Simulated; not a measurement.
# Cu4Sb2, r2SCANh: a self-consistent calculation at fixed positions

Program: an electronic-structure code (development build), plane waves with its own PAW datasets. The cell is strained, with displaced atoms. It was generated, and needn't be a real material.

## Input

Lengths are in Å, energies in eV and positions fractional. Keys for the starting density, mixing and convergence are left out.

```yaml
crystal:
  lattice:
    - [4.071905, 0.020216, 0.03099]
    - [0.020216, 4.047543, 0.05813]
    - [0.047285, 0.088695, 6.212012]
  atoms:
    - { symbol: Cu, position: [0.014822, 0.000108, 0.9987] }
    - { symbol: Cu, position: [0.5005, 0.555013, 0.012668] }
    - { symbol: Cu, position: [0.995243, 0.474688, 0.237714] }
    - { symbol: Cu, position: [0.546424, 0.970408, 0.738647] }
    - { symbol: Sb, position: [0.005179, 0.54323, 0.737212] }
    - { symbol: Sb, position: [0.5269, 0.968042, 0.288006] }
kpoints:
  mp_grid: { grid: [3, 3, 2], shift: [0, 0, 0] }
magnetization:
  spin_polarized: false
scf:
  occupations: { method: fermi_dirac, width: 0.0139 }
hamiltonian:
  pseudopotentials: { kind: paw }
  xc: r2scanh
basis:
  ecutwfc: 500
```

## Result

The hybrid ran on the mesh above. Its free energy and density were then corrected to a 5×5×3 mesh, by adding the change that an r2SCAN run showed between the two meshes.

- Free energy: -39518.8314 eV per cell, -6586.4719 eV per atom (its zero depends on the PAW datasets)
- Valence electrons: 106
- k-points at the start of the run: 10
- Spin: not polarised

Electrons near each atom are the smooth valence density's integral over a sphere (radii in Å: Cu 1.40, Sb 1.40). The spheres may overlap, only waves up to 11 Å⁻¹ are summed, and the values aren't ionic charges.

| Atom | Electrons |
|---|---|
| Cu 1 | 18.84 |
| Cu 2 | 18.88 |
| Cu 3 | 18.55 |
| Cu 4 | 18.57 |
| Sb 5 | 13.23 |
| Sb 6 | 13.14 |

Long-wave Fourier components of the smooth valence density, as its integral over the cell times exp(-iG·r), in electrons:

| h k l | d, Å | Re | Im |
|---|---|---|---|
| 0 0 1 | 6.210 | 31.4 | -0.93 |
| 1 0 0 | 4.071 | 0.77 | 5.21 |
| 0 1 0 | 4.046 | 1.07 | 11.1 |
| 0 1 1 | 3.435 | -8.44 | 17.0 |
| 1 0 1 | 3.429 | 1.70 | -11.6 |
| 1 0 -1 | 3.382 | 5.74 | 7.58 |
| 0 1 -1 | 3.347 | 2.79 | -8.71 |
| 0 0 2 | 3.105 | -16.9 | -3.82 |
| 1 1 0 | 2.884 | -17.3 | -5.18 |
| 1 -1 0 | 2.856 | -15.3 | 13.0 |
| 1 1 1 | 2.647 | 21.9 | -7.35 |
| 1 -1 -1 | 2.604 | 28.0 | 2.47 |
| 1 -1 1 | 2.586 | 28.7 | 2.51 |
| 1 1 -1 | 2.585 | 35.4 | -5.39 |

This state isn't known to be the ground state.
